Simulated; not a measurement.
# CZn2H4, a composed functional: a self-consistent calculation at fixed positions

Program: an electronic-structure code (development build), plane waves with its own PAW datasets. The cell is a known structure type with other elements put in, at an estimated volume. It was generated, and needn't be a real material.

## Input

Lengths are in Å, energies in eV and positions fractional. Keys for the starting density, mixing and convergence are left out.

```yaml
crystal:
  lattice:
    - [0.0, 3.320777, 0.0]
    - [3.320777, 0.0, 0.0]
    - [1.660388, 1.660388, -5.591577]
  atoms:
    - { symbol: C, position: [0.0, 0.0, 0.0] }
    - { symbol: Zn, position: [0.3513, 0.3513, 0.2974] }
    - { symbol: Zn, position: [0.6487, 0.6487, 0.7026] }
    - { symbol: H, position: [0.1472, 0.1472, 0.7056] }
    - { symbol: H, position: [0.8528, 0.8528, 0.2944] }
    - { symbol: H, position: [0.5, 0.0, 0.0] }
    - { symbol: H, position: [0.0, 0.5, 0.0] }
kpoints:
  mp_grid: { grid: [6, 6, 3], shift: [0.5, 0.5, 0.0] }
magnetization:
  spin_polarized: false
scf:
  occupations: { method: fermi_dirac }
  lower_state_search: "off"
hamiltonian:
  pseudopotentials: { kind: paw }
  xc: { exchange: slater, correlation: pbe }
basis:
  ecutwfc: 420
```

## Result

- Free energy: -6717.6679 eV per cell, -959.6668 eV per atom (its zero depends on the PAW datasets)
- Energy extrapolated to zero smearing: -6717.6403 eV per cell
- Valence electrons: 32
- k-points at the start of the run: 33
- Spin: not polarised

Electrons near each atom are the smooth valence density's integral over a sphere (radii in Å: C 1.06, Zn 1.40, H 0.66). The spheres may overlap, only waves up to 11 Å⁻¹ are summed, and the values aren't ionic charges.

| Atom | Electrons |
|---|---|
| C 1 | 3.41 |
| Zn 2 | 10.97 |
| Zn 3 | 10.97 |
| H 4 | 0.51 |
| H 5 | 0.51 |
| H 6 | 0.52 |
| H 7 | 0.52 |

Long-wave Fourier components of the smooth valence density, as its integral over the cell times exp(-iG·r), in electrons:

| h k l | d, Å | Re | Im |
|---|---|---|---|
| 0 0 1 | 5.592 | -1.69 | 0.00 |
| 0 1 0 | 3.183 | -7.17 | 0.00 |
| 0 1 1 | 3.183 | -7.17 | 0.00 |
| 1 0 0 | 3.183 | -7.17 | 0.00 |
| 1 0 1 | 3.183 | -7.17 | 0.00 |
| 0 0 2 | 2.796 | -11.1 | 0.00 |
| 0 1 2 | 2.480 | 14.9 | 0.00 |
| 1 0 2 | 2.480 | 14.9 | 0.00 |
| 0 1 -1 | 2.480 | 14.9 | 0.00 |
| 1 0 -1 | 2.480 | 14.9 | 0.00 |
| 1 1 1 | 2.348 | 15.9 | 0.00 |
| 1 -1 0 | 2.348 | 15.9 | 0.00 |
| 1 1 0 | 2.165 | -3.65 | 0.00 |
| 1 1 2 | 2.165 | -3.64 | 0.00 |

This state isn't known to be the ground state.
